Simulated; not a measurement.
# Pt3V, a composed functional: a self-consistent calculation at fixed positions

Program: an electronic-structure code (development build), plane waves with its own PAW datasets. The cell is a crystal's, with a point defect. It was generated, and needn't be a real material.

## Input

Lengths are in Å, energies in eV and positions fractional. Keys for the starting density, mixing and convergence are left out.

```yaml
crystal:
  lattice:
    - [4.122409, -0.123669, 0.145883]
    - [-0.123669, 4.023867, -0.130134]
    - [0.145883, -0.130134, 3.896322]
  atoms:
    - { symbol: Pt, position: [0.990518, 0.986188, 0.999839] }
    - { symbol: V, position: [0.005198, 0.485222, 0.50439] }
    - { symbol: Pt, position: [0.518386, 0.995081, 0.524575] }
    - { symbol: Pt, position: [0.496039, 0.490231, 0.008679] }
kpoints:
  mp_grid: { grid: [5, 5, 5], shift: [0.0, 0.0, 0.0] }
magnetization:
  spin_polarized: false
scf:
  occupations: { method: cold, width: 0.0716 }
  lower_state_search: "off"
hamiltonian:
  pseudopotentials: { kind: paw }
  xc: { exchange: r2scan, correlation: pbe }
basis:
  ecutwfc: 500
```

## Result

- Free energy: -40522.3035 eV per cell, -10130.5759 eV per atom (its zero depends on the PAW datasets)
- Energy extrapolated to zero smearing: -40522.3029 eV per cell
- Valence electrons: 67
- k-points at the start of the run: 63
- Spin: not polarised

Electrons near each atom are the smooth valence density's integral over a sphere (radii in Å: Pt 1.40, V 1.40). The spheres may overlap, only waves up to 11 Å⁻¹ are summed, and the values aren't ionic charges.

| Atom | Electrons |
|---|---|
| Pt 1 | 17.03 |
| V 2 | 11.94 |
| Pt 3 | 17.04 |
| Pt 4 | 17.03 |

Long-wave Fourier components of the smooth valence density, as its integral over the cell times exp(-iG·r), in electrons:

| h k l | d, Å | Re | Im |
|---|---|---|---|
| 1 0 0 | 4.109 | -3.61 | 1.71 |
| 0 1 0 | 4.012 | 3.62 | -0.16 |
| 0 0 1 | 3.883 | 3.67 | 1.58 |
| 1 -1 0 | 2.956 | 2.74 | 1.90 |
| 1 0 1 | 2.926 | 2.14 | -1.40 |
| 0 1 -1 | 2.882 | -2.31 | -1.27 |
| 1 1 0 | 2.792 | 2.25 | 2.75 |
| 1 0 -1 | 2.729 | 2.26 | 0.19 |
| 0 1 1 | 2.707 | -2.20 | 2.50 |
| 1 -1 1 | 2.470 | 32.8 | -4.69 |
| 1 1 1 | 2.271 | 29.6 | -0.24 |
| 1 1 -1 | 2.263 | 29.5 | 3.32 |
| 1 -1 -1 | 2.250 | 29.5 | -0.64 |
| 2 0 0 | 2.054 | 25.6 | -0.79 |

This state isn't known to be the ground state.
